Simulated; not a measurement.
# Se8Ga2Sr3Na, PBEsol: a self-consistent calculation at fixed positions

Program: an electronic-structure code (development build), plane waves with its own PAW datasets. The cell is a known structure type with other elements put in, at an estimated volume. It was generated, and needn't be a real material.

## Input

Lengths are in Å, energies in eV and positions fractional. Keys for the starting density, mixing and convergence are left out.

```yaml
crystal:
  lattice:
    - [8.365274, 0.0, 0.0]
    - [-4.182637, 7.24454, 0.0]
    - [0.0, 0.0, 6.742081]
  atoms:
    - { symbol: Se, position: [0.33333, 0.66667, 0.76685] }
    - { symbol: Se, position: [0.66667, 0.33333, 0.23315] }
    - { symbol: Se, position: [0.65026, 0.82513, 0.23565] }
    - { symbol: Se, position: [0.17487, 0.82513, 0.23565] }
    - { symbol: Se, position: [0.17487, 0.34974, 0.23565] }
    - { symbol: Se, position: [0.82513, 0.65026, 0.76435] }
    - { symbol: Se, position: [0.82513, 0.17487, 0.76435] }
    - { symbol: Se, position: [0.34974, 0.17487, 0.76435] }
    - { symbol: Ga, position: [0.33333, 0.66667, 0.39265] }
    - { symbol: Ga, position: [0.66667, 0.33333, 0.60735] }
    - { symbol: Sr, position: [0.5, 0.0, 0.0] }
    - { symbol: Sr, position: [0.0, 0.5, 0.0] }
    - { symbol: Sr, position: [0.5, 0.5, 0.0] }
    - { symbol: Na, position: [0.0, 0.0, 0.5] }
kpoints:
  mp_grid: { grid: [3, 3, 3], shift: [0.0, 0.0, 0.0] }
magnetization:
  spin_polarized: false
scf:
  occupations: { method: gaussian, width: 0.0115 }
  lower_state_search: "off"
hamiltonian:
  pseudopotentials: { kind: paw }
  xc: pbesol
basis:
  ecutwfc: 420
```

## Result

- Free energy: -62844.2247 eV per cell, -4488.8732 eV per atom (its zero depends on the PAW datasets)
- Energy extrapolated to zero smearing: -62844.2237 eV per cell
- Valence electrons: 193
- k-points at the start of the run: 7
- Spin: not polarised

Electrons near each atom are the smooth valence density's integral over a sphere (radii in Å: Se 1.40, Ga 1.40, Sr 1.40, Na 1.40). The spheres may overlap, only waves up to 11 Å⁻¹ are summed, and the values aren't ionic charges.

| Atom | Electrons |
|---|---|
| Se 1 | 15.03 |
| Se 2 | 15.03 |
| Se 3 | 15.00 |
| Se 4 | 15.00 |
| Se 5 | 15.00 |
| Se 6 | 15.00 |
| Se 7 | 15.00 |
| Se 8 | 15.00 |
| Ga 9 | 11.97 |
| Ga 10 | 11.97 |
| Sr 11 | 8.22 |
| Sr 12 | 8.22 |
| Sr 13 | 8.22 |
| Na 14 | 8.20 |

Long-wave Fourier components of the smooth valence density, as its integral over the cell times exp(-iG·r), in electrons:

| h k l | d, Å | Re | Im |
|---|---|---|---|
| 0 1 0 | 7.245 | -17.4 | 0.00 |
| 1 0 0 | 7.245 | -17.4 | 0.00 |
| 1 -1 0 | 7.245 | -17.4 | 0.00 |
| 0 0 1 | 6.742 | 9.07 | 0.00 |
| 0 1 1 | 4.936 | 7.83 | 0.00 |
| 0 1 -1 | 4.936 | -21.8 | 0.00 |
| 1 0 1 | 4.936 | -21.8 | 0.00 |
| 1 0 -1 | 4.936 | 7.83 | 0.00 |
| 1 -1 1 | 4.936 | 7.83 | 0.00 |
| 1 -1 -1 | 4.936 | -21.8 | 0.00 |
| 1 1 0 | 4.183 | 22.3 | 0.00 |
| 1 -2 0 | 4.183 | 22.3 | 0.00 |
| 2 -1 0 | 4.183 | 22.3 | 0.00 |
| 0 2 0 | 3.622 | -34.0 | 0.00 |

This state isn't known to be the ground state.
